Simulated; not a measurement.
# O11Nd2Nb2Ba4, a composed functional: a self-consistent calculation at fixed positions

Program: an electronic-structure code (development build), plane waves with its own PAW datasets. The cell is a crystal's, with a point defect. It was generated, and needn't be a real material.

## Input

Lengths are in Å, energies in eV and positions fractional. Keys for the starting density, mixing and convergence are left out.

```yaml
crystal:
  lattice:
    - [-0.04271, 6.201515, 8.803927]
    - [3.078027, -3.065915, 4.369345]
    - [3.048192, 3.02944, -4.359593]
  atoms:
    - { symbol: O, position: [0.147697, 0.104667, 0.344841] }
    - { symbol: O, position: [0.642131, 0.607308, 0.832388] }
    - { symbol: O, position: [0.117884, 0.642246, 0.922073] }
    - { symbol: O, position: [0.618531, 0.138018, 0.42319] }
    - { symbol: O, position: [0.359074, 0.398423, 0.168165] }
    - { symbol: O, position: [0.852274, 0.906352, 0.654615] }
    - { symbol: O, position: [0.376322, 0.862081, 0.565237] }
    - { symbol: O, position: [0.879642, 0.368355, 0.079085] }
    - { symbol: Nd, position: [0.99671, 0.503721, 0.503135], spin: 3.0 }
    - { symbol: Nd, position: [0.49368, 0.016239, 0.006564], spin: -3.0 }
    - { symbol: O, position: [0.138606, 0.689209, 0.41797] }
    - { symbol: O, position: [0.359663, 0.814221, 0.089772] }
    - { symbol: O, position: [0.863845, 0.297545, 0.582058] }
    - { symbol: Nb, position: [0.248389, 0.756288, 0.246667], spin: 1.0 }
    - { symbol: Nb, position: [0.745152, 0.256847, 0.742325], spin: -1.0 }
    - { symbol: Ba, position: [0.380008, 0.367932, 0.621326] }
    - { symbol: Ba, position: [0.879674, 0.871407, 0.115864] }
    - { symbol: Ba, position: [0.123541, 0.128048, 0.884042] }
    - { symbol: Ba, position: [0.629582, 0.622465, 0.3685] }
kpoints:
  mp_grid: { grid: [2, 4, 4], shift: [0.5, 0.5, 0.5] }
magnetization:
  spin_polarized: true
scf:
  occupations: { method: fermi_dirac }
hamiltonian:
  pseudopotentials: { kind: paw }
  xc: { exchange: rpw86, correlation: lyp }
basis:
  ecutwfc: 420
```

## Result

- Free energy: -54294.6859 eV per cell, -2857.6150 eV per atom (its zero depends on the PAW datasets)
- Energy extrapolated to zero smearing: -54294.6154 eV per cell
- Valence electrons: 160
- k-points at the start of the run: 16
- Spin: collinear
- Total spin moment of the cell: about -0.1 μB

Electrons near each atom are the smooth valence density's integral over a sphere (radii in Å: O 0.95, Nd 1.40, Nb 1.40, Ba 1.40). The spheres may overlap, only waves up to 11 Å⁻¹ are summed, and the values aren't ionic charges. The spin moments are the program's own, from other spheres that don't overlap.

| Atom | Electrons | Spin moment, μB |
|---|---|---|
| O 1 | 5.72 | -0.01 |
| O 2 | 5.69 | 0.01 |
| O 3 | 5.74 | -0.01 |
| O 4 | 5.74 | 0.01 |
| O 5 | 5.71 | 0.01 |
| O 6 | 5.70 | -0.01 |
| O 7 | 5.73 | 0.01 |
| O 8 | 5.70 | -0.01 |
| Nd 9 | 11.60 | 2.95 |
| Nd 10 | 11.62 | -2.99 |
| O 11 | 5.69 | -0.01 |
| O 12 | 5.73 | 0.01 |
| O 13 | 5.71 | -0.01 |
| Nb 14 | 12.03 | 0.00 |
| Nb 15 | 11.82 | 0.01 |
| Ba 16 | 7.34 | 0.00 |
| Ba 17 | 7.34 | 0.00 |
| Ba 18 | 7.33 | 0.00 |
| Ba 19 | 7.34 | 0.00 |

Long-wave Fourier components of the smooth valence density, as its integral over the cell times exp(-iG·r), in electrons:

| h k l | d, Å | Re | Im |
|---|---|---|---|
| 1 0 0 | 10.125 | 3.64 | -4.67 |
| 1 1 -1 | 5.253 | -4.27 | -3.07 |
| 0 1 0 | 5.249 | -1.46 | 3.92 |
| 0 0 1 | 5.202 | -5.61 | -3.86 |
| 2 0 0 | 5.062 | -5.40 | 5.86 |
| 1 1 0 | 5.024 | 8.63 | -4.36 |
| 1 0 -1 | 5.019 | 12.4 | -6.87 |
| 0 1 -1 | 5.005 | -5.05 | 6.13 |
| 2 1 -1 | 4.383 | 39.6 | -2.08 |
| 1 -1 0 | 4.365 | -29.9 | -1.80 |
| 1 0 1 | 4.314 | -30.1 | -2.00 |
| 2 0 -1 | 4.018 | 3.19 | 3.56 |
| 2 1 0 | 4.001 | 4.45 | 0.61 |
| 1 -1 1 | 3.980 | 3.04 | 2.88 |

This state isn't known to be the ground state. An open f shell has many self-consistent states, and a run often ends in a higher one.
